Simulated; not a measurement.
# Ir2S6Ta2, r2SCAN with spin-orbit coupling: a self-consistent calculation at fixed positions

Program: an electronic-structure code (development build), plane waves with its own PAW datasets. The cell is a known structure type with other elements put in, then strained and with its atoms displaced. It was generated, and needn't be a real material.

## Input

Lengths are in Å, energies in eV and positions fractional. Keys for the starting density, mixing and convergence are left out.

```yaml
crystal:
  lattice:
    - [3.319503, 0.00664, 0.003438]
    - [1.645923, -6.851071, -0.044903]
    - [-0.007892, -0.051385, -7.592238]
  atoms:
    - { symbol: Ir, position: [0.988577, 0.009584, 0.750914] }
    - { symbol: Ir, position: [0.013149, 0.993676, 0.254766] }
    - { symbol: S, position: [0.90075, 0.218677, 0.020415] }
    - { symbol: S, position: [0.115079, 0.792596, 0.514868] }
    - { symbol: S, position: [0.665537, 0.657027, 0.841892] }
    - { symbol: S, position: [0.293678, 0.349864, 0.333489] }
    - { symbol: Ta, position: [0.282882, 0.472994, 0.016074] }
    - { symbol: Ta, position: [0.749213, 0.522445, 0.508355] }
    - { symbol: S, position: [0.655907, 0.656611, 0.190864] }
    - { symbol: S, position: [0.319671, 0.3432, 0.685427] }
kpoints:
  mp_grid: { grid: [6, 3, 3], shift: [0.5, 0.5, 0.5] }
magnetization:
  noncollinear: true
  spin_orbit: true
scf:
  occupations: { method: fermi_dirac, width: 0.02 }
hamiltonian:
  pseudopotentials: { kind: paw_fr }
  xc: r2scan
basis:
  ecutwfc: 500
```

## Result

- Free energy: -49123.9484 eV per cell, -4912.3948 eV per atom (its zero depends on the PAW datasets)
- Energy extrapolated to zero smearing: -49123.9426 eV per cell
- Valence electrons: 96
- k-points at the start of the run: 27
- Spin: spinor wavefunctions, with every site's spin moment under 0.01 μB

Electrons near each atom are the smooth valence density's integral over a sphere (radii in Å: Ir 1.40, S 1.32, Ta 1.40). The spheres may overlap, only waves up to 11 Å⁻¹ are summed, and the values aren't ionic charges.

| Atom | Electrons |
|---|---|
| Ir 1 | 15.65 |
| Ir 2 | 15.72 |
| S 3 | 5.72 |
| S 4 | 5.67 |
| S 5 | 5.50 |
| S 6 | 5.58 |
| Ta 7 | 11.51 |
| Ta 8 | 11.45 |
| S 9 | 5.54 |
| S 10 | 5.53 |

Long-wave Fourier components of the smooth valence density, as its integral over the cell times exp(-iG·r), in electrons:

| h k l | d, Å | Re | Im |
|---|---|---|---|
| 0 0 1 | 7.592 | -0.36 | -0.94 |
| 0 1 0 | 6.854 | -0.69 | -0.58 |
| 0 1 1 | 5.122 | 0.27 | -4.36 |
| 0 1 -1 | 5.053 | -1.33 | -5.71 |
| 0 0 2 | 3.796 | -9.04 | -1.85 |
| 0 2 0 | 3.427 | 26.3 | 0.46 |
| 0 1 2 | 3.340 | -31.4 | 2.03 |
| 0 1 -2 | 3.302 | -29.7 | -1.82 |
| 1 0 0 | 3.229 | 19.1 | -0.72 |
| 1 1 0 | 3.223 | 19.3 | -1.20 |
| 0 2 1 | 3.139 | 1.13 | -3.36 |
| 0 2 -1 | 3.108 | -2.49 | -2.47 |
| 1 0 -1 | 2.977 | 0.19 | -5.33 |
| 1 1 1 | 2.968 | 0.55 | 5.73 |

This state isn't known to be the ground state.
